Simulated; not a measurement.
# O4Pd2Co2, a composed functional: a self-consistent calculation at fixed positions

Program: an electronic-structure code (development build), plane waves with its own PAW datasets. The cell is a known structure type with other elements put in, at an estimated volume. It was generated, and needn't be a real material.

## Input

Lengths are in Å, energies in eV and positions fractional. Keys for the starting density, mixing and convergence are left out.

```yaml
crystal:
  lattice:
    - [1.49521745, 2.5897906, 0.0]
    - [-1.49521745, 2.5897906, 0.0]
    - [0.0, 0.0, 11.23114562]
  atoms:
    - { symbol: O, position: [0.3333, 0.3334, 0.0841] }
    - { symbol: O, position: [0.6666, 0.6667, 0.5841] }
    - { symbol: O, position: [0.3333, 0.3334, 0.4159] }
    - { symbol: O, position: [0.6667, 0.6667, 0.9159] }
    - { symbol: Pd, position: [0.3333, 0.3334, 0.25] }
    - { symbol: Pd, position: [0.6666, 0.6667, 0.75] }
    - { symbol: Co, position: [0.0, 0.0, 0.0] }
    - { symbol: Co, position: [0.0, 0.0, 0.5] }
kpoints:
  mp_grid: { grid: [7, 7, 2], shift: [0.0, 0.0, 0.5] }
magnetization:
  spin_polarized: false
scf:
  occupations: { method: fermi_dirac }
  lower_state_search: "off"
hamiltonian:
  pseudopotentials: { kind: paw }
  xc: { exchange: r2scan, correlation: pbe }
basis:
  ecutwfc: 500
```

## Result

- Free energy: -26504.4808 eV per cell, -3313.0601 eV per atom (its zero depends on the PAW datasets)
- Energy extrapolated to zero smearing: -26504.4408 eV per cell
- Valence electrons: 94
- k-points at the start of the run: 49
- Spin: not polarised

Electrons near each atom are the smooth valence density's integral over a sphere (radii in Å: O 0.95, Pd 1.40, Co 1.39). The spheres may overlap, only waves up to 11 Å⁻¹ are summed, and the values aren't ionic charges.

| Atom | Electrons |
|---|---|
| O 1 | 5.80 |
| O 2 | 5.80 |
| O 3 | 5.80 |
| O 4 | 5.80 |
| Pd 5 | 17.73 |
| Pd 6 | 17.73 |
| Co 7 | 17.29 |
| Co 8 | 17.29 |

Long-wave Fourier components of the smooth valence density, as its integral over the cell times exp(-iG·r), in electrons:

| h k l | d, Å | Re | Im |
|---|---|---|---|
| 0 0 2 | 5.616 | 10.1 | 0.00 |
| 0 0 4 | 2.808 | 37.5 | 0.00 |
| 0 1 0 | 2.590 | 4.92 | 0.01 |
| 1 0 0 | 2.590 | 4.92 | 0.00 |
| 1 1 0 | 2.590 | 4.93 | 0.00 |
| 0 1 1 | 2.524 | -23.9 | 0.01 |
| 0 1 -1 | 2.524 | 23.9 | -0.01 |
| 1 0 1 | 2.524 | -23.9 | -0.01 |
| 1 0 -1 | 2.524 | 23.9 | 0.01 |
| 1 1 1 | 2.524 | 23.9 | 0.00 |
| 1 1 -1 | 2.524 | -23.9 | 0.00 |
| 0 1 2 | 2.352 | 27.2 | 0.00 |
| 0 1 -2 | 2.352 | 27.2 | 0.00 |
| 1 0 2 | 2.352 | 27.2 | 0.00 |

This state isn't known to be the ground state.
